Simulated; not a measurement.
# CuLiO2, a composed functional: a self-consistent calculation at fixed positions

Program: an electronic-structure code (development build), plane waves with its own PAW datasets. The cell is a known structure type with other elements put in, at an estimated volume. It was generated, and needn't be a real material.

## Input

Lengths are in Å, energies in eV and positions fractional. Keys for the starting density, mixing and convergence are left out.

```yaml
crystal:
  lattice:
    - [3.022721, 0.0, 0.0]
    - [-1.511361, 2.617757, 0.0]
    - [-1.511361, 0.872586, 4.770965]
  atoms:
    - { symbol: Cu, position: [0.0, 0.0, 0.0], spin: 1.0 }
    - { symbol: Li, position: [0.5, 0.5, 0.5] }
    - { symbol: O, position: [0.25, 0.75, 0.75] }
    - { symbol: O, position: [0.75, 0.25, 0.25] }
kpoints:
  mp_grid: { grid: [4, 4, 2], shift: [0, 0, 0] }
magnetization:
  spin_polarized: true
scf:
  occupations: { method: methfessel_paxton, width: 0.1215 }
hamiltonian:
  pseudopotentials: { kind: paw }
  xc: { preset: r2scan0, exx: 0.341 }
basis:
  ecutwfc: 500
```

## Result

The hybrid ran on the mesh above. Its free energy and density were then corrected to a 7×7×4 mesh, by adding the change that an r2SCAN run showed between the two meshes.

- Free energy: -7968.4151 eV per cell, -1992.1038 eV per atom (its zero depends on the PAW datasets)
- Valence electrons: 34
- k-points at the start of the run: 14
- Spin: collinear
- Total spin moment of the cell: about 2.0 μB

Electrons near each atom are the smooth valence density's integral over a sphere (radii in Å: Cu 1.40, Li 1.40, O 0.95). The spheres may overlap, only waves up to 11 Å⁻¹ are summed, and the values aren't ionic charges. The spin moments are the program's own, from other spheres that don't overlap.

| Atom | Electrons | Spin moment, μB |
|---|---|---|
| Cu 1 | 18.46 | 1.09 |
| Li 2 | 3.29 | 0.01 |
| O 3 | 5.63 | 0.50 |
| O 4 | 5.63 | 0.50 |

Long-wave Fourier components of the smooth valence density, as its integral over the cell times exp(-iG·r), in electrons:

| h k l | d, Å | Re | Im |
|---|---|---|---|
| 0 0 1 | 4.771 | 14.3 | 0.00 |
| 0 1 0 | 2.575 | 11.6 | 0.00 |
| 1 -1 -1 | 2.575 | 11.6 | 0.00 |
| 1 0 0 | 2.575 | 11.6 | 0.00 |
| 0 1 1 | 2.458 | 6.95 | 0.00 |
| 1 0 -1 | 2.458 | 6.95 | 0.00 |
| 1 -1 0 | 2.458 | 6.95 | 0.00 |
| 0 0 2 | 2.385 | 6.96 | 0.00 |
| 0 1 -1 | 2.113 | 19.8 | 0.00 |
| 1 0 1 | 2.113 | 19.8 | 0.00 |
| 1 -1 -2 | 2.113 | 19.8 | 0.00 |
| 0 1 2 | 1.932 | 9.55 | 0.00 |
| 1 -1 1 | 1.932 | 9.55 | 0.00 |
| 1 0 -2 | 1.932 | 9.55 | 0.00 |

This state isn't known to be the ground state.
